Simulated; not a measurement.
# O4K2F2S2, HSE06: a self-consistent calculation at fixed positions

Program: an electronic-structure code (development build), plane waves with its own PAW datasets. The cell is strained, with displaced atoms. It was generated, and needn't be a real material.

## Input

Lengths are in Å, energies in eV and positions fractional. Keys for the starting density, mixing and convergence are left out.

```yaml
crystal:
  lattice:
    - [6.86945, -0.071127, 0.030757]
    - [-0.057856, 5.604525, -0.022713]
    - [-1.380052, -0.003303, 4.37293]
  atoms:
    - { symbol: O, position: [0.694552, 0.029071, 0.324949] }
    - { symbol: O, position: [0.308909, 0.54778, 0.680832] }
    - { symbol: O, position: [0.31118, 0.959545, 0.671819] }
    - { symbol: O, position: [0.683471, 0.463644, 0.320301] }
    - { symbol: K, position: [0.29658, 0.247372, 0.152748] }
    - { symbol: K, position: [0.715159, 0.743344, 0.844985] }
    - { symbol: F, position: [0.880453, 0.250491, 0.770292] }
    - { symbol: F, position: [0.123749, 0.749832, 0.221173] }
    - { symbol: S, position: [0.834031, 0.254719, 0.421941] }
    - { symbol: S, position: [0.1656, 0.755593, 0.580677] }
kpoints:
  mp_grid: { grid: [2, 2, 3], shift: [0, 0, 0] }
magnetization:
  spin_polarized: false
scf:
  occupations: { method: fermi_dirac }
hamiltonian:
  pseudopotentials: { kind: paw }
  xc: hse06
basis:
  ecutwfc: 420
```

## Result

The hybrid ran on the mesh above. Its free energy and density were then corrected to a 3×3×4 mesh, by adding the change that a PBE run showed between the two meshes.

- Free energy: -8768.6386 eV per cell, -876.8639 eV per atom (its zero depends on the PAW datasets)
- Valence electrons: 68
- k-points at the start of the run: 8
- Spin: not polarised

Electrons near each atom are the smooth valence density's integral over a sphere (radii in Å: O 0.95, K 1.40, F 0.96, S 1.32). The spheres may overlap, only waves up to 11 Å⁻¹ are summed, and the values aren't ionic charges.

| Atom | Electrons |
|---|---|
| O 1 | 5.84 |
| O 2 | 5.88 |
| O 3 | 5.94 |
| O 4 | 5.83 |
| K 5 | 7.83 |
| K 6 | 7.83 |
| F 7 | 6.90 |
| F 8 | 6.86 |
| S 9 | 7.98 |
| S 10 | 8.22 |

Long-wave Fourier components of the smooth valence density, as its integral over the cell times exp(-iG·r), in electrons:

| h k l | d, Å | Re | Im |
|---|---|---|---|
| 1 0 0 | 6.559 | 1.94 | -0.02 |
| 0 1 0 | 5.604 | -0.08 | 0.81 |
| 0 0 1 | 4.379 | -6.72 | 0.09 |
| 1 -1 0 | 4.308 | -6.57 | -0.54 |
| 1 0 -1 | 4.274 | -2.36 | -0.80 |
| 1 1 0 | 4.215 | 6.97 | -0.27 |
| 0 1 -1 | 3.464 | 4.54 | 0.19 |
| 0 1 1 | 3.437 | -5.48 | -0.29 |
| 1 -1 -1 | 3.409 | 21.5 | 0.01 |
| 1 1 -1 | 3.388 | -21.6 | 0.40 |
| 2 0 0 | 3.280 | -25.2 | 0.62 |
| 1 0 1 | 3.227 | 2.06 | 0.31 |
| 2 0 -1 | 3.104 | 18.5 | 0.24 |
| 2 -1 0 | 2.858 | -16.3 | 1.61 |

This state isn't known to be the ground state.
